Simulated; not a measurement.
# Ag4P4Eu4, r2SCAN: a self-consistent calculation at fixed positions

Program: an electronic-structure code (development build), plane waves with its own PAW datasets. The cell is a slab in vacuum. It was generated, and needn't be a real material.

## Input

Lengths are in Å, energies in eV and positions fractional. Keys for the starting density, mixing and convergence are left out.

```yaml
crystal:
  lattice:
    - [4.45621, 0.0, 0.0]
    - [2.157779, 9.068794, 0.0]
    - [0.0, 0.0, 16.867861]
  atoms:
    - { symbol: Ag, position: [0.071805, 0.626997, 0.138945] }
    - { symbol: Ag, position: [0.648547, 0.43951, 0.343138] }
    - { symbol: Ag, position: [0.326341, 0.096878, 0.170022] }
    - { symbol: Ag, position: [0.933949, 0.910639, 0.382595] }
    - { symbol: P, position: [0.259654, 0.221959, 0.034801] }
    - { symbol: P, position: [0.850707, 0.036728, 0.244406] }
    - { symbol: P, position: [0.521558, 0.685675, 0.070413] }
    - { symbol: P, position: [0.114711, 0.503588, 0.276735] }
    - { symbol: Eu, position: [0.895632, 0.949098, 0.05119] }
    - { symbol: Eu, position: [0.497504, 0.762025, 0.255928] }
    - { symbol: Eu, position: [0.680367, 0.36906, 0.157507] }
    - { symbol: Eu, position: [0.271448, 0.183795, 0.363688] }
kpoints:
  mp_grid: { grid: [4, 2, 1], shift: [0.0, 0.5, 0.0] }
magnetization:
  spin_polarized: false
scf:
  occupations: { method: fermi_dirac }
  lower_state_search: standard
hamiltonian:
  pseudopotentials: { kind: paw }
  xc: r2scan
basis:
  ecutwfc: 500
```

## Result

- Free energy: -68547.2592 eV per cell, -5712.2716 eV per atom (its zero depends on the PAW datasets)
- Energy extrapolated to zero smearing: -68546.9596 eV per cell
- Valence electrons: 164
- k-points at the start of the run: 4
- Spin: not polarised

Electrons near each atom are the smooth valence density's integral over a sphere (radii in Å: Ag 1.40, P 1.39, Eu 1.40). The spheres may overlap, only waves up to 11 Å⁻¹ are summed, and the values aren't ionic charges.

| Atom | Electrons |
|---|---|
| Ag 1 | 18.18 |
| Ag 2 | 18.10 |
| Ag 3 | 18.17 |
| Ag 4 | 17.99 |
| P 5 | 4.18 |
| P 6 | 4.42 |
| P 7 | 4.34 |
| P 8 | 4.46 |
| Eu 9 | 14.57 |
| Eu 10 | 14.63 |
| Eu 11 | 14.59 |
| Eu 12 | 14.63 |

Long-wave Fourier components of the smooth valence density, as the integral over the cell of the density times exp(-iG·r), in electrons:

| h k l | d, Å | Re | Im |
|---|---|---|---|
| 0 0 1 | 16.868 | 18.8 | -120 |
| 0 1 0 | 9.069 | 11.1 | -0.98 |
| 0 0 2 | 8.434 | -31.1 | -9.69 |
| 0 1 1 | 7.988 | -0.62 | 5.27 |
| 0 1 -1 | 7.988 | 2.46 | 6.84 |
| 0 1 2 | 6.176 | 21.1 | 6.91 |
| 0 1 -2 | 6.176 | 7.59 | -3.96 |
| 0 0 3 | 5.623 | 8.22 | -30.2 |
| 0 1 3 | 4.779 | 4.67 | -11.6 |
| 0 1 -3 | 4.779 | 12.1 | 10.6 |
| 0 2 0 | 4.534 | 12.2 | 2.06 |
| 0 2 1 | 4.379 | -0.87 | -23.2 |
| 0 2 -1 | 4.379 | 1.91 | -10.4 |
| 1 0 0 | 4.335 | 3.04 | 2.24 |

This state isn't known to be the ground state. Spin polarisation was switched off, and a magnetic state may lie much lower.
